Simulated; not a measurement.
# Be2BiDyO6, PBEsol +U: a self-consistent calculation at fixed positions

Program: an electronic-structure code (development build), plane waves with its own PAW datasets. The cell is a known structure type with other elements put in, at an estimated volume. It was generated, and needn't be a real material.

## Input

Lengths are in Å, energies in eV and positions fractional. Keys for the starting density, mixing and convergence are left out.

```yaml
crystal:
  lattice:
    - [0.0, 3.77088, 3.77088]
    - [3.77088, 0.0, 3.77088]
    - [3.77088, 3.77088, 0.0]
  atoms:
    - { symbol: Be, position: [0.25, 0.25, 0.25] }
    - { symbol: Be, position: [0.75, 0.75, 0.75] }
    - { symbol: Bi, position: [0.0, 0.0, 0.0] }
    - { symbol: Dy, position: [0.5, 0.5, 0.5], spin: 5.0 }
    - { symbol: O, position: [0.758, 0.242, 0.242] }
    - { symbol: O, position: [0.242, 0.758, 0.242] }
    - { symbol: O, position: [0.242, 0.758, 0.758] }
    - { symbol: O, position: [0.758, 0.242, 0.758] }
    - { symbol: O, position: [0.242, 0.242, 0.758] }
    - { symbol: O, position: [0.758, 0.758, 0.242] }
kpoints:
  mp_grid: { grid: [4, 4, 4], shift: [0.0, 0.0, 0.0] }
magnetization:
  spin_polarized: true
scf:
  occupations: { method: fermi_dirac, width: 0.0208 }
hamiltonian:
  pseudopotentials: { kind: paw }
  xc: pbesol
  hubbard:
    projectors: all-electron-ortho-atomic
    sites: [{ species: Dy, l: f, u: 4.86, j: 0.65 }]
    double_counting: amf
basis:
  ecutwfc: 420
```

## Result

- Free energy: -26273.1156 eV per cell, -2627.3116 eV per atom (its zero depends on the PAW datasets)
- Energy extrapolated to zero smearing: -26273.1148 eV per cell
- Valence electrons: 75
- k-points at the start of the run: 36 (the crystal's symmetry wasn't imposed)
- Spin: collinear
- Total spin moment of the cell: about 0.3 μB

Electrons near each atom are the smooth valence density's integral over a sphere (radii in Å: Be 1.31, Bi 1.40, Dy 1.40, O 0.95). The spheres may overlap, only waves up to 11 Å⁻¹ are summed, and the values aren't ionic charges. The spin moments are the program's own, from other spheres that don't overlap.

| Atom | Electrons | Spin moment, μB |
|---|---|---|
| Be 1 | 0.86 | -0.05 |
| Be 2 | 0.86 | -0.05 |
| Bi 3 | 15.56 | -0.01 |
| Dy 4 | 19.50 | 0.60 |
| O 5 | 5.91 | -0.02 |
| O 6 | 5.91 | -0.03 |
| O 7 | 5.91 | -0.02 |
| O 8 | 5.91 | -0.03 |
| O 9 | 5.91 | -0.03 |
| O 10 | 5.91 | -0.03 |

Eigenvalues of the Hubbard occupation matrices (spin up; spin down):

- Dy 4 4f: 0.02 0.09 0.67 0.99 1.00 1.00 1.00; 0.02 0.02 0.09 0.99 1.00 1.00 1.00

Long-wave Fourier components of the smooth valence density, as its integral over the cell times exp(-iG·r), in electrons:

| h k l | d, Å | Re | Im |
|---|---|---|---|
| 0 0 1 | 4.354 | -3.44 | 0.00 |
| 0 1 0 | 4.354 | -3.44 | 0.00 |
| 1 0 0 | 4.354 | -3.44 | 0.00 |
| 1 1 1 | 4.354 | -3.44 | 0.00 |
| 0 1 1 | 3.771 | 33.1 | 0.00 |
| 1 0 1 | 3.771 | 33.1 | 0.00 |
| 1 1 0 | 3.771 | 33.1 | 0.00 |
| 0 1 -1 | 2.666 | 10.3 | 0.00 |
| 1 0 -1 | 2.666 | 10.3 | 0.00 |
| 1 1 2 | 2.666 | 10.3 | 0.00 |
| 1 2 1 | 2.666 | 10.3 | 0.00 |
| 1 -1 0 | 2.666 | 10.3 | 0.00 |
| 2 1 1 | 2.666 | 10.3 | 0.00 |
| 0 1 2 | 2.274 | -4.60 | 0.00 |

This state isn't known to be the ground state. An open f shell has many self-consistent states, and a run often ends in a higher one.
